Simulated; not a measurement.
# EuSiS4Li2, r2SCAN: a self-consistent calculation at fixed positions

Program: an electronic-structure code (development build), plane waves with its own PAW datasets. The cell is a known structure type with other elements put in, at an estimated volume. It was generated, and needn't be a real material.

## Input

Lengths are in Å, energies in eV and positions fractional. Keys for the starting density, mixing and convergence are left out.

```yaml
crystal:
  lattice:
    - [-3.232821, 3.232821, 3.801517]
    - [3.232821, -3.232821, 3.801517]
    - [3.232821, 3.232821, -3.801517]
  atoms:
    - { symbol: Eu, position: [0.0, 0.0, 0.0] }
    - { symbol: Si, position: [0.5, 0.5, 0.0] }
    - { symbol: S, position: [0.46722, 0.46722, 0.60724] }
    - { symbol: S, position: [0.53278, 0.14002, 0.0] }
    - { symbol: S, position: [0.85998, 0.85998, 0.39276] }
    - { symbol: S, position: [0.14002, 0.53278, 0.0] }
    - { symbol: Li, position: [0.75, 0.25, 0.5] }
    - { symbol: Li, position: [0.25, 0.75, 0.5] }
kpoints:
  mp_grid: { grid: [4, 4, 4], shift: [0.5, 0.5, 0.5] }
magnetization:
  spin_polarized: false
scf:
  occupations: { method: fermi_dirac }
  lower_state_search: standard
hamiltonian:
  pseudopotentials: { kind: paw }
  xc: r2scan
basis:
  ecutwfc: 500
```

## Result

- Free energy: -13457.3376 eV per cell, -1682.1672 eV per atom (its zero depends on the PAW datasets)
- Energy extrapolated to zero smearing: -13457.2608 eV per cell
- Valence electrons: 51
- k-points at the start of the run: 32 (the crystal's symmetry wasn't imposed)
- Spin: not polarised

Electrons near each atom are the smooth valence density's integral over a sphere (radii in Å: Eu 1.40, Si 1.40, S 1.32, Li 1.40). The spheres may overlap, only waves up to 11 Å⁻¹ are summed, and the values aren't ionic charges.

| Atom | Electrons |
|---|---|
| Eu 1 | 14.72 |
| Si 2 | 3.82 |
| S 3 | 5.46 |
| S 4 | 5.46 |
| S 5 | 5.46 |
| S 6 | 5.46 |
| Li 7 | 2.89 |
| Li 8 | 2.89 |

Long-wave Fourier components of the smooth valence density, as its integral over the cell times exp(-iG·r), in electrons:

| h k l | d, Å | Re | Im |
|---|---|---|---|
| 0 1 0 | 4.925 | 7.80 | 0.00 |
| 0 1 -1 | 4.925 | 7.80 | 0.00 |
| 1 0 0 | 4.925 | 7.80 | 0.00 |
| 1 0 -1 | 4.925 | 7.80 | 0.00 |
| 0 0 1 | 4.572 | 12.3 | 0.00 |
| 1 -1 0 | 4.572 | 12.3 | 0.00 |
| 1 1 -1 | 3.801 | 2.11 | 0.00 |
| 1 -1 1 | 3.233 | 5.90 | 0.00 |
| 1 -1 -1 | 3.233 | 5.91 | 0.00 |
| 0 2 -1 | 2.923 | 13.6 | -8.10 |
| 1 1 0 | 2.923 | 13.6 | 8.10 |
| 1 1 -2 | 2.923 | 13.6 | 8.10 |
| 2 0 -1 | 2.923 | 13.6 | -8.10 |
| 0 1 1 | 2.703 | 9.36 | -4.51 |

This state isn't known to be the ground state.
